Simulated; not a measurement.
# Au8In4Rb2, a composed functional: a self-consistent calculation at fixed positions

Program: an electronic-structure code (development build), plane waves with its own PAW datasets. The cell is a known structure type with other elements put in, at an estimated volume, with no exact symmetry. It was generated, and needn't be a real material.

## Input

Lengths are in Å, energies in eV and positions fractional. Keys for the starting density, mixing and convergence are left out.

```yaml
crystal:
  lattice:
    - [-4.54151319, 4.52636688, 4.21779631]
    - [4.50174773, -4.51381301, 4.16192843]
    - [4.52896434, 4.50126416, -4.20439167]
  atoms:
    - { symbol: Au, position: [0.999051, 0.548414, 0.8422] }
    - { symbol: Au, position: [0.416711, 0.610148, 0.478045] }
    - { symbol: Au, position: [0.660394, 0.164916, 0.198197] }
    - { symbol: Au, position: [0.232012, 0.025779, 0.518641] }
    - { symbol: Au, position: [0.508754, 0.290548, 0.527705] }
    - { symbol: Au, position: [0.048106, 0.500313, 0.230806] }
    - { symbol: Au, position: [0.790728, 0.966025, 0.464549] }
    - { symbol: Au, position: [0.263543, 0.785317, 0.800507] }
    - { symbol: In, position: [0.687812, 0.126968, 0.759372] }
    - { symbol: In, position: [0.14701, 0.35299, 0.448603] }
    - { symbol: In, position: [0.307851, 0.841288, 0.233044] }
    - { symbol: In, position: [0.867951, 0.644193, 0.509274] }
    - { symbol: Rb, position: [0.282187, 0.25847, 0.993462] }
    - { symbol: Rb, position: [0.699653, 0.745169, 0.980585] }
kpoints:
  mp_grid: { grid: [3, 3, 3], shift: [0.5, 0.5, 0.0] }
magnetization:
  spin_polarized: false
scf:
  occupations: { method: fermi_dirac }
  lower_state_search: "off"
hamiltonian:
  pseudopotentials: { kind: paw }
  xc: { exchange: { b88: 0.49, rpw86: 0.51 }, correlation: pbe }
basis:
  ecutwfc: 420
```

## Result

- Free energy: -134788.7044 eV per cell, -9627.7646 eV per atom (its zero depends on the PAW datasets)
- Energy extrapolated to zero smearing: -134788.6287 eV per cell
- Valence electrons: 222
- k-points at the start of the run: 14
- Spin: not polarised

Electrons near each atom are the smooth valence density's integral over a sphere (radii in Å: Au 1.40, In 1.40, Rb 1.40). The spheres may overlap, only waves up to 11 Å⁻¹ are summed, and the values aren't ionic charges.

| Atom | Electrons |
|---|---|
| Au 1 | 18.10 |
| Au 2 | 18.34 |
| Au 3 | 17.76 |
| Au 4 | 18.17 |
| Au 5 | 18.18 |
| Au 6 | 18.14 |
| Au 7 | 17.78 |
| Au 8 | 18.06 |
| In 9 | 11.44 |
| In 10 | 12.26 |
| In 11 | 11.65 |
| In 12 | 11.46 |
| Rb 13 | 7.49 |
| Rb 14 | 7.50 |

Long-wave Fourier components of the smooth valence density, as its integral over the cell times exp(-iG·r), in electrons:

| h k l | d, Å | Re | Im |
|---|---|---|---|
| 1 -1 0 | 6.393 | -47.0 | -2.32 |
| 0 0 1 | 6.376 | -50.4 | -5.42 |
| 1 0 -1 | 6.171 | 10.4 | 5.02 |
| 1 0 0 | 6.151 | -0.39 | -16.2 |
| 0 1 -1 | 6.133 | 6.04 | 6.54 |
| 0 1 0 | 6.114 | -5.05 | 3.55 |
| 1 -1 -1 | 4.515 | -49.1 | -1.24 |
| 1 -1 1 | 4.514 | -15.5 | 2.38 |
| 1 1 -1 | 4.190 | -16.7 | -14.3 |
| 2 -1 -1 | 3.655 | -8.06 | 8.41 |
| 2 -1 0 | 3.650 | -27.4 | 7.42 |
| 1 0 -2 | 3.645 | -25.6 | -18.8 |
| 0 1 -2 | 3.636 | 22.2 | 6.62 |
| 1 0 1 | 3.632 | 16.2 | 6.34 |

This state isn't known to be the ground state.
